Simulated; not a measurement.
# Cu2F4, PBE: a self-consistent calculation at fixed positions

Program: an electronic-structure code (development build), plane waves with its own PAW datasets. The cell is a known structure type with other elements put in, at an estimated volume. It was generated, and needn't be a real material.

## Input

Lengths are in Å, energies in eV and positions fractional. Keys for the starting density, mixing and convergence are left out.

```yaml
crystal:
  lattice:
    - [4.81481653, 0.0, 0.0]
    - [0.0, 4.81481653, 0.0]
    - [0.0, 0.0, 3.16502772]
  atoms:
    - { symbol: Cu, position: [0.0, 0.0, 0.0], spin: 1.0 }
    - { symbol: Cu, position: [0.5, 0.5, 0.5], spin: 1.0 }
    - { symbol: F, position: [0.304, 0.304, 0.0] }
    - { symbol: F, position: [0.696, 0.696, 0.0] }
    - { symbol: F, position: [0.804, 0.196, 0.5] }
    - { symbol: F, position: [0.196, 0.804, 0.5] }
kpoints:
  mp_grid: { grid: [4, 4, 6], shift: [0.0, 0.0, 0.0] }
magnetization:
  spin_polarized: true
scf:
  occupations: { method: gaussian, width: 0.0148 }
hamiltonian:
  pseudopotentials: { kind: paw }
  xc: pbe
basis:
  ecutwfc: 420
```

## Result

- Free energy: -16481.6514 eV per cell, -2746.9419 eV per atom (its zero depends on the PAW datasets)
- Energy extrapolated to zero smearing: -16481.6512 eV per cell
- Valence electrons: 66
- k-points at the start of the run: 24
- Spin: collinear
- Total spin moment of the cell: about 2.0 μB

Electrons near each atom are the smooth valence density's integral over a sphere (radii in Å: Cu 1.40, F 0.96). The spheres may overlap, only waves up to 11 Å⁻¹ are summed, and the values aren't ionic charges. The spin moments are the program's own, from other spheres that don't overlap.

| Atom | Electrons | Spin moment, μB |
|---|---|---|
| Cu 1 | 18.47 | 0.73 |
| Cu 2 | 18.47 | 0.73 |
| F 3 | 6.69 | 0.13 |
| F 4 | 6.69 | 0.13 |
| F 5 | 6.69 | 0.13 |
| F 6 | 6.69 | 0.13 |

Long-wave Fourier components of the smooth valence density, as its integral over the cell times exp(-iG·r), in electrons:

| h k l | d, Å | Re | Im |
|---|---|---|---|
| 1 1 0 | 3.405 | 32.7 | 0.00 |
| 1 -1 0 | 3.405 | 32.7 | 0.00 |
| 0 1 1 | 2.645 | 20.4 | 0.00 |
| 0 1 -1 | 2.645 | 20.4 | 0.00 |
| 1 0 1 | 2.645 | 20.4 | 0.00 |
| 1 0 -1 | 2.645 | 20.4 | 0.00 |
| 0 2 0 | 2.407 | 11.2 | 0.00 |
| 2 0 0 | 2.407 | 11.2 | 0.00 |
| 1 1 1 | 2.318 | -16.3 | 0.00 |
| 1 1 -1 | 2.318 | -16.3 | 0.00 |
| 1 -1 1 | 2.318 | 16.3 | 0.00 |
| 1 -1 -1 | 2.318 | 16.3 | 0.00 |
| 1 2 0 | 2.153 | 10.2 | 0.00 |
| 1 -2 0 | 2.153 | -10.2 | 0.00 |

This state isn't known to be the ground state.
